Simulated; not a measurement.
# Au2Al4, a composed functional: a self-consistent calculation at fixed positions

Program: an electronic-structure code (development build), plane waves with its own PAW datasets. The cell is strained, with displaced atoms. It was generated, and needn't be a real material.

## Input

Lengths are in Å, energies in eV and positions fractional. Keys for the starting density, mixing and convergence are left out.

```yaml
crystal:
  lattice:
    - [-3.060885, -0.010752, 3.080173]
    - [3.050791, 0.017654, 3.070079]
    - [0.028405, 6.17621, 0.006902]
  atoms:
    - { symbol: Au, position: [0.98954, 0.959331, 0.002689] }
    - { symbol: Au, position: [0.45818, 0.540527, 0.536121] }
    - { symbol: Al, position: [0.97291, 0.568874, 0.237197] }
    - { symbol: Al, position: [0.541249, 0.035005, 0.772624] }
    - { symbol: Al, position: [0.081679, 0.431834, 0.709646] }
    - { symbol: Al, position: [0.554309, 0.057451, 0.274867] }
kpoints:
  mp_grid: { grid: [4, 4, 3], shift: [0.5, 0.0, 0.5] }
magnetization:
  spin_polarized: false
scf:
  occupations: { method: fermi_dirac }
  lower_state_search: "off"
hamiltonian:
  pseudopotentials: { kind: paw }
  xc: { exchange: { rpbe: 0.31, pbe: 0.69 }, correlation: pbe }
basis:
  ecutwfc: 420
```

## Result

- Free energy: -28460.5606 eV per cell, -4743.4268 eV per atom (its zero depends on the PAW datasets)
- Energy extrapolated to zero smearing: -28460.5272 eV per cell
- Valence electrons: 50
- k-points at the start of the run: 24
- Spin: not polarised

Electrons near each atom are the smooth valence density's integral over a sphere (radii in Å: Au 1.40, Al 1.40). The spheres may overlap, only waves up to 11 Å⁻¹ are summed, and the values aren't ionic charges.

| Atom | Electrons |
|---|---|
| Au 1 | 18.16 |
| Au 2 | 18.26 |
| Al 3 | 2.28 |
| Al 4 | 2.21 |
| Al 5 | 2.86 |
| Al 6 | 2.00 |

Long-wave Fourier components of the smooth valence density, as its integral over the cell times exp(-iG·r), in electrons:

| h k l | d, Å | Re | Im |
|---|---|---|---|
| 0 0 1 | 6.176 | 0.07 | 3.46 |
| 1 0 0 | 4.342 | 0.41 | -2.57 |
| 0 1 0 | 4.328 | 0.12 | 6.80 |
| 1 0 -1 | 3.561 | 24.2 | 7.77 |
| 0 1 1 | 3.558 | 25.6 | -2.81 |
| 1 0 1 | 3.544 | 27.1 | 1.12 |
| 0 1 -1 | 3.531 | 25.5 | 3.35 |
| 0 0 2 | 3.088 | 20.7 | -5.78 |
| 1 1 0 | 3.075 | 21.4 | 4.77 |
| 1 -1 0 | 3.056 | 20.3 | 3.81 |
| 1 1 1 | 2.755 | -0.10 | 5.47 |
| 1 1 -1 | 2.750 | -0.33 | 1.06 |
| 1 -1 -1 | 2.749 | 3.19 | -9.29 |
| 1 -1 1 | 2.729 | -0.15 | -5.22 |

This state isn't known to be the ground state.
